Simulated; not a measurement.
# O6NiSr2Mo, revPBE: a self-consistent calculation at fixed positions

Program: an electronic-structure code (development build), plane waves with its own PAW datasets. The cell is strained, with displaced atoms. It was generated, and needn't be a real material.

## Input

Lengths are in Å, energies in eV and positions fractional. Keys for the starting density, mixing and convergence are left out.

```yaml
crystal:
  lattice:
    - [-0.082609, 3.802848, 3.868239]
    - [3.961791, -0.029232, 3.814863]
    - [3.960702, 3.748381, -0.028142]
  atoms:
    - { symbol: O, position: [0.758098, 0.236255, 0.25265] }
    - { symbol: O, position: [0.240936, 0.745417, 0.262537] }
    - { symbol: O, position: [0.250443, 0.751526, 0.75007] }
    - { symbol: O, position: [0.749525, 0.248661, 0.747605] }
    - { symbol: O, position: [0.240152, 0.254766, 0.74962] }
    - { symbol: O, position: [0.747514, 0.750427, 0.258209] }
    - { symbol: Ni, position: [0.500478, 0.502696, 0.500388] }
    - { symbol: Sr, position: [0.250071, 0.254582, 0.248031] }
    - { symbol: Sr, position: [0.747924, 0.761325, 0.742579] }
    - { symbol: Mo, position: [0.003403, 0.993423, 0.002545] }
kpoints:
  mp_grid: { grid: [4, 4, 4], shift: [0.0, 0.5, 0.0] }
magnetization:
  spin_polarized: false
scf:
  occupations: { method: fermi_dirac }
  lower_state_search: "off"
hamiltonian:
  pseudopotentials: { kind: paw }
  xc: revpbe
basis:
  ecutwfc: 420
```

## Result

- Free energy: -21320.4617 eV per cell, -2132.0462 eV per atom (its zero depends on the PAW datasets)
- Energy extrapolated to zero smearing: -21320.3981 eV per cell
- Valence electrons: 88
- k-points at the start of the run: 32
- Spin: not polarised

Electrons near each atom are the smooth valence density's integral over a sphere (radii in Å: O 0.95, Ni 1.38, Sr 1.40, Mo 1.40). The spheres may overlap, only waves up to 11 Å⁻¹ are summed, and the values aren't ionic charges.

| Atom | Electrons |
|---|---|
| O 1 | 5.72 |
| O 2 | 5.78 |
| O 3 | 5.73 |
| O 4 | 5.76 |
| O 5 | 5.74 |
| O 6 | 5.76 |
| Ni 7 | 18.53 |
| Sr 8 | 8.05 |
| Sr 9 | 8.06 |
| Mo 10 | 13.72 |

Long-wave Fourier components of the smooth valence density, as its integral over the cell times exp(-iG·r), in electrons:

| h k l | d, Å | Re | Im |
|---|---|---|---|
| 1 0 0 | 4.552 | -4.60 | -0.14 |
| 0 1 0 | 4.471 | -4.80 | 0.66 |
| 0 0 1 | 4.468 | -6.45 | -0.10 |
| 1 1 1 | 4.428 | -4.86 | 0.39 |
| 0 1 1 | 4.001 | 22.5 | -0.66 |
| 1 1 0 | 3.855 | 22.4 | 0.80 |
| 1 0 1 | 3.789 | 22.3 | -1.05 |
| 1 0 -1 | 2.805 | 19.9 | -0.11 |
| 1 -1 0 | 2.781 | 19.8 | 1.15 |
| 1 2 1 | 2.748 | 19.5 | -0.62 |
| 1 1 2 | 2.723 | 19.3 | -0.32 |
| 2 1 1 | 2.711 | 19.4 | -1.42 |
| 0 1 -1 | 2.694 | 19.2 | -0.54 |
| 1 -1 -1 | 2.422 | -6.04 | -0.42 |

This state isn't known to be the ground state.
